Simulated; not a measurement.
# I4O8C4, a composed functional: a self-consistent calculation at fixed positions

Program: an electronic-structure code (development build), plane waves with its own PAW datasets. The cell is a known structure type with other elements put in, then strained and with its atoms displaced. It was generated, and needn't be a real material.

## Input

Lengths are in Å, energies in eV and positions fractional. Keys for the starting density, mixing and convergence are left out.

```yaml
crystal:
  lattice:
    - [7.360149, -0.106066, -0.072479]
    - [-0.093659, 6.471127, -0.053306]
    - [-1.259882, -0.042902, 7.278974]
  atoms:
    - { symbol: I, position: [0.194415, 0.061275, 0.330492] }
    - { symbol: I, position: [0.810164, 0.555922, 0.168627] }
    - { symbol: I, position: [0.81127, 0.951039, 0.664048] }
    - { symbol: I, position: [0.194722, 0.426693, 0.831733] }
    - { symbol: O, position: [0.248622, 0.935544, 0.938178] }
    - { symbol: O, position: [0.76237, 0.429048, 0.559514] }
    - { symbol: O, position: [0.758986, 0.065936, 0.069876] }
    - { symbol: O, position: [0.244529, 0.562281, 0.442666] }
    - { symbol: O, position: [0.509873, 0.74704, 0.862714] }
    - { symbol: O, position: [0.483489, 0.24968, 0.642504] }
    - { symbol: O, position: [0.488316, 0.250516, 0.13716] }
    - { symbol: O, position: [0.507442, 0.756169, 0.361504] }
    - { symbol: C, position: [0.433099, 0.919051, 0.949578] }
    - { symbol: C, position: [0.57003, 0.420821, 0.549363] }
    - { symbol: C, position: [0.570383, 0.08618, 0.057909] }
    - { symbol: C, position: [0.434553, 0.581888, 0.446451] }
kpoints:
  mp_grid: { grid: [3, 3, 3], shift: [0.0, 0.5, 0.0] }
magnetization:
  spin_polarized: false
scf:
  occupations: { method: methfessel_paxton, width: 0.1801 }
  lower_state_search: "off"
hamiltonian:
  pseudopotentials: { kind: paw }
  xc: { exchange: pbe, correlation: pbe }
basis:
  ecutwfc: 420
```

## Result

- Free energy: -35574.1216 eV per cell, -2223.3826 eV per atom (its zero depends on the PAW datasets)
- Energy extrapolated to zero smearing: -35574.1139 eV per cell
- Valence electrons: 132
- k-points at the start of the run: 14
- Spin: not polarised

Electrons near each atom are the smooth valence density's integral over a sphere (radii in Å: I 1.40, O 0.95, C 1.06). The spheres may overlap, only waves up to 11 Å⁻¹ are summed, and the values aren't ionic charges.

| Atom | Electrons |
|---|---|
| I 1 | 14.75 |
| I 2 | 14.75 |
| I 3 | 14.76 |
| I 4 | 14.75 |
| O 5 | 5.66 |
| O 6 | 5.58 |
| O 7 | 5.62 |
| O 8 | 5.60 |
| O 9 | 5.53 |
| O 10 | 5.48 |
| O 11 | 5.59 |
| O 12 | 5.55 |
| C 13 | 4.54 |
| C 14 | 4.30 |
| C 15 | 4.56 |
| C 16 | 4.46 |

Long-wave Fourier components of the smooth valence density, as its integral over the cell times exp(-iG·r), in electrons:

| h k l | d, Å | Re | Im |
|---|---|---|---|
| 0 0 1 | 7.265 | -0.34 | -0.61 |
| 1 0 0 | 7.237 | -12.7 | -0.60 |
| 0 1 0 | 6.468 | 0.78 | -2.92 |
| 1 0 -1 | 5.664 | -1.35 | -0.43 |
| 1 -1 0 | 4.900 | 9.03 | 0.60 |
| 0 1 -1 | 4.872 | 1.80 | -0.41 |
| 0 1 1 | 4.791 | 4.26 | -0.14 |
| 1 1 0 | 4.749 | -8.78 | -0.92 |
| 1 0 1 | 4.719 | 0.21 | -0.29 |
| 1 -1 -1 | 4.285 | 15.2 | -2.19 |
| 1 1 -1 | 4.238 | 13.0 | -1.12 |
| 1 -1 1 | 3.871 | -42.4 | 0.44 |
| 1 1 1 | 3.756 | -42.1 | -0.22 |
| 0 0 2 | 3.633 | -5.20 | -0.82 |

This state isn't known to be the ground state.
